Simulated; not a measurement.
# C, r2SCAN: a self-consistent calculation at fixed positions

Program: an electronic-structure code (development build), plane waves with its own PAW datasets. The system is an isolated atom, molecule or cluster in a periodic box.

## Input

Lengths are in Å, energies in eV and positions fractional. Keys for the starting density, mixing and convergence are left out.

```yaml
crystal:
  lattice:
    - [11.063435, 0.0, 0.0]
    - [0.0, 10.736861, 0.0]
    - [0.0, 0.0, 10.190673]
  atoms:
    - { symbol: C, position: [0.257539, 0.508031, 0.505468] }
kpoints:
  mp_grid: { grid: [1, 1, 1], shift: [0.0, 0.0, 0.0] }
magnetization:
  spin_polarized: false
scf:
  occupations: { method: fermi_dirac }
  lower_state_search: "off"
hamiltonian:
  pseudopotentials: { kind: paw }
  xc: r2scan
basis:
  ecutwfc: 500
```

## Result

- Free energy: -242.2301 eV per cell, -242.2301 eV per atom (its zero depends on the PAW datasets)
- Energy extrapolated to zero smearing: -242.0392 eV per cell
- Valence electrons: 4
- k-points at the start of the run: 1
- Spin: not polarised

Electrons near each atom are the smooth valence density's integral over a sphere (radii in Å: C 1.06). The spheres may overlap, only waves up to 11 Å⁻¹ are summed, and the values aren't ionic charges.

| Atom | Electrons |
|---|---|
| C 1 | 2.85 |

Long-wave Fourier components of the smooth valence density, as its integral over the cell times exp(-iG·r), in electrons:

| h k l | d, Å | Re | Im |
|---|---|---|---|
| 1 0 0 | 11.063 | -0.18 | -3.79 |
| 0 1 0 | 10.737 | -3.77 | 0.19 |
| 0 0 1 | 10.191 | -3.75 | 0.13 |
| 1 1 0 | 7.705 | 0.35 | 3.57 |
| 1 -1 0 | 7.705 | -0.01 | 3.59 |
| 1 0 1 | 7.495 | 0.29 | 3.55 |
| 1 0 -1 | 7.495 | 0.05 | 3.56 |
| 0 1 1 | 7.391 | 3.54 | -0.30 |
| 0 1 -1 | 7.391 | 3.55 | -0.06 |
| 1 1 1 | 6.146 | -0.45 | -3.35 |
| 1 1 -1 | 6.146 | -0.21 | -3.37 |
| 1 -1 1 | 6.146 | -0.11 | -3.38 |
| 1 -1 -1 | 6.146 | 0.13 | -3.38 |
| 2 0 0 | 5.532 | -3.24 | 0.31 |

This state isn't known to be the ground state.
